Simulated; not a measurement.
# ThBa2Cu2S5, PBE: a self-consistent calculation at fixed positions

Program: an electronic-structure code (development build), plane waves with its own PAW datasets. The cell matches entry 1562707 of the Crystallography Open Database, at 1.008 times its volume per atom.

## Input

Lengths are in Å, energies in eV and positions fractional. Keys for the starting density, mixing and convergence are left out.

```yaml
crystal:
  lattice:
    - [0.0, 4.12705, 0.0]
    - [6.799168, -2.063525, 0.0]
    - [-2.703233, 2.063525, -8.438618]
  atoms:
    - { symbol: Th, position: [0.0, 0.0, 0.0] }
    - { symbol: Ba, position: [0.17549, 0.65858, 0.3076] }
    - { symbol: Ba, position: [0.82451, 0.34142, 0.6924] }
    - { symbol: Cu, position: [0.55513, 0.81054, 0.70028] }
    - { symbol: Cu, position: [0.44487, 0.18946, 0.29972] }
    - { symbol: S, position: [0.14893, 0.9839, 0.68604] }
    - { symbol: S, position: [0.85107, 0.0161, 0.31396] }
    - { symbol: S, position: [0.38445, 0.70392, 0.93502] }
    - { symbol: S, position: [0.61555, 0.29608, 0.06498] }
    - { symbol: S, position: [0.5, 0.5, 0.5] }
kpoints:
  mp_grid: { grid: [5, 3, 2], shift: [0.0, 0.0, 0.5] }
magnetization:
  spin_polarized: false
scf:
  occupations: { method: fermi_dirac }
  lower_state_search: "off"
hamiltonian:
  pseudopotentials: { kind: paw }
  xc: pbe
basis:
  ecutwfc: 420
```

## Result

- Free energy: -42909.2198 eV per cell, -4290.9220 eV per atom (its zero depends on the PAW datasets)
- Energy extrapolated to zero smearing: -42909.2191 eV per cell
- Valence electrons: 100
- k-points at the start of the run: 15
- Spin: not polarised

Electrons near each atom are the smooth valence density's integral over a sphere (radii in Å: Th 1.40, Ba 1.40, Cu 1.40, S 1.32). The spheres may overlap, only waves up to 11 Å⁻¹ are summed, and the values aren't ionic charges.

| Atom | Electrons |
|---|---|
| Th 1 | 8.59 |
| Ba 2 | 7.37 |
| Ba 3 | 7.37 |
| Cu 4 | 18.64 |
| Cu 5 | 18.64 |
| S 6 | 5.43 |
| S 7 | 5.43 |
| S 8 | 5.40 |
| S 9 | 5.40 |
| S 10 | 5.49 |

Long-wave Fourier components of the smooth valence density, as the integral over the cell of the density times exp(-iG·r), in electrons:

| h k l | d, Å | Re | Im |
|---|---|---|---|
| 0 0 1 | 8.439 | -6.85 | 0.00 |
| 0 1 0 | 6.475 | 16.2 | 0.00 |
| 0 1 -1 | 6.117 | 30.5 | 0.00 |
| 0 1 1 | 4.515 | -20.0 | 0.00 |
| 0 0 2 | 4.219 | -24.3 | 0.00 |
| 0 1 -2 | 4.163 | -17.0 | 0.00 |
| 1 0 0 | 3.910 | -24.8 | 0.00 |
| 1 -1 1 | 3.910 | -24.8 | 0.00 |
| 1 0 1 | 3.754 | -0.80 | 0.00 |
| 1 -1 0 | 3.754 | -0.80 | 0.00 |
| 0 2 -1 | 3.388 | 29.1 | 0.00 |
| 1 0 -1 | 3.373 | 19.9 | 0.00 |
| 1 -1 2 | 3.373 | 19.9 | 0.00 |
| 0 2 0 | 3.237 | -16.5 | 0.00 |

This state isn't known to be the ground state.
